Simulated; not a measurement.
# Tm2Ge4, PBE: a self-consistent calculation at fixed positions

Program: an electronic-structure code (development build), plane waves with its own PAW datasets. The cell is strained, with displaced atoms. It was generated, and needn't be a real material.

## Input

Lengths are in Å, energies in eV and positions fractional. Keys for the starting density, mixing and convergence are left out.

```yaml
crystal:
  lattice:
    - [3.98676, 0.001046, 3.8e-05]
    - [1.991323, -7.84064, -0.00104]
    - [-3.7e-05, -0.00052, -3.852477]
  atoms:
    - { symbol: Tm, position: [0.088472, 0.791929, 0.748897] }
    - { symbol: Tm, position: [0.906147, 0.2066, 0.254001] }
    - { symbol: Ge, position: [0.757087, 0.502605, 0.748813] }
    - { symbol: Ge, position: [0.250403, 0.496248, 0.254479] }
    - { symbol: Ge, position: [0.444169, 0.103463, 0.760764] }
    - { symbol: Ge, position: [0.545741, 0.899285, 0.260687] }
kpoints:
  mp_grid: { grid: [5, 3, 5], shift: [0.0, 0.5, 0.5] }
magnetization:
  spin_polarized: false
scf:
  occupations: { method: fermi_dirac }
  lower_state_search: "off"
hamiltonian:
  pseudopotentials: { kind: paw }
  xc: pbe
basis:
  ecutwfc: 420
```

## Result

- Free energy: -43005.4068 eV per cell, -7167.5678 eV per atom (its zero depends on the PAW datasets)
- Energy extrapolated to zero smearing: -43005.0449 eV per cell
- Valence electrons: 102
- k-points at the start of the run: 38
- Spin: not polarised

Electrons near each atom are the smooth valence density's integral over a sphere (radii in Å: Tm 1.40, Ge 1.40). The spheres may overlap, only waves up to 11 Å⁻¹ are summed, and the values aren't ionic charges.

| Atom | Electrons |
|---|---|
| Tm 1 | 20.99 |
| Tm 2 | 21.00 |
| Ge 3 | 12.89 |
| Ge 4 | 12.89 |
| Ge 5 | 13.15 |
| Ge 6 | 13.16 |

Long-wave Fourier components of the smooth valence density, as the integral over the cell of the density times exp(-iG·r), in electrons:

| h k l | d, Å | Re | Im |
|---|---|---|---|
| 0 1 0 | 7.841 | 6.18 | -0.22 |
| 0 2 0 | 3.921 | -2.72 | -0.24 |
| 1 0 0 | 3.864 | 9.70 | -0.16 |
| 1 1 0 | 3.863 | 4.92 | 0.11 |
| 0 0 1 | 3.853 | -0.96 | 0.01 |
| 0 1 1 | 3.458 | -20.4 | -0.81 |
| 0 1 -1 | 3.457 | 20.8 | -0.28 |
| 1 -1 0 | 3.171 | -21.1 | -0.58 |
| 1 2 0 | 3.169 | -24.6 | -0.57 |
| 0 2 1 | 2.748 | 3.17 | -1.51 |
| 0 2 -1 | 2.748 | -3.03 | -0.62 |
| 1 0 -1 | 2.728 | -3.96 | -1.24 |
| 1 0 1 | 2.728 | 3.17 | 0.54 |
| 1 1 1 | 2.728 | -7.70 | -0.55 |

This state isn't known to be the ground state. Spin polarisation was switched off, and a magnetic state may lie much lower.
